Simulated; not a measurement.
# SiSe, a composed functional: a self-consistent calculation at fixed positions

Program: an electronic-structure code (development build), plane waves with its own PAW datasets. The system is an isolated atom, molecule or cluster in a periodic box.

## Input

Lengths are in Å, energies in eV and positions fractional. Keys for the starting density, mixing and convergence are left out.

```yaml
crystal:
  lattice:
    - [13.36282, 0.0, 0.0]
    - [0.0, 10.903588, 0.0]
    - [0.0, 0.0, 11.146898]
  atoms:
    - { symbol: Si, position: [0.725377, 0.944585, 0.530577] }
    - { symbol: Se, position: [0.857855, 0.840902, 0.40991] }
kpoints:
  mp_grid: { grid: [1, 1, 1], shift: [0.0, 0.0, 0.0] }
magnetization:
  spin_polarized: false
scf:
  occupations: { method: methfessel_paxton, width: 0.1634 }
  lower_state_search: "off"
hamiltonian:
  pseudopotentials: { kind: paw }
  xc: { exchange: rpbe, correlation: lda }
basis:
  ecutwfc: 420
```

## Result

- Free energy: -6165.6356 eV per cell, -3082.8178 eV per atom (its zero depends on the PAW datasets)
- Energy extrapolated to zero smearing: -6165.6356 eV per cell
- Valence electrons: 20
- k-points at the start of the run: 1
- Spin: not polarised

Electrons near each atom are the smooth valence density's integral over a sphere (radii in Å: Si 1.40, Se 1.40). The spheres may overlap, only waves up to 11 Å⁻¹ are summed, and the values aren't ionic charges.

| Atom | Electrons |
|---|---|
| Si 1 | 2.63 |
| Se 2 | 14.72 |

Long-wave Fourier components of the smooth valence density, as its integral over the cell times exp(-iG·r), in electrons:

| h k l | d, Å | Re | Im |
|---|---|---|---|
| 1 0 0 | 13.363 | 9.37 | 15.8 |
| 0 0 1 | 11.147 | -16.6 | -7.73 |
| 0 1 0 | 10.904 | 11.6 | 14.3 |
| 1 0 1 | 8.560 | -1.81 | -18.4 |
| 1 0 -1 | 8.560 | -13.4 | -7.94 |
| 1 1 0 | 8.448 | -6.36 | 17.2 |
| 1 -1 0 | 8.448 | 15.8 | 1.51 |
| 0 1 1 | 7.795 | -3.15 | -15.6 |
| 0 1 -1 | 7.795 | -16.3 | -7.92 |
| 1 1 1 | 6.733 | 12.3 | -12.0 |
| 1 1 -1 | 6.733 | -1.68 | -16.5 |
| 1 -1 1 | 6.733 | -14.3 | -9.22 |
| 1 -1 -1 | 6.733 | -11.7 | 6.33 |
| 2 0 0 | 6.681 | -5.92 | 13.5 |

This state isn't known to be the ground state.
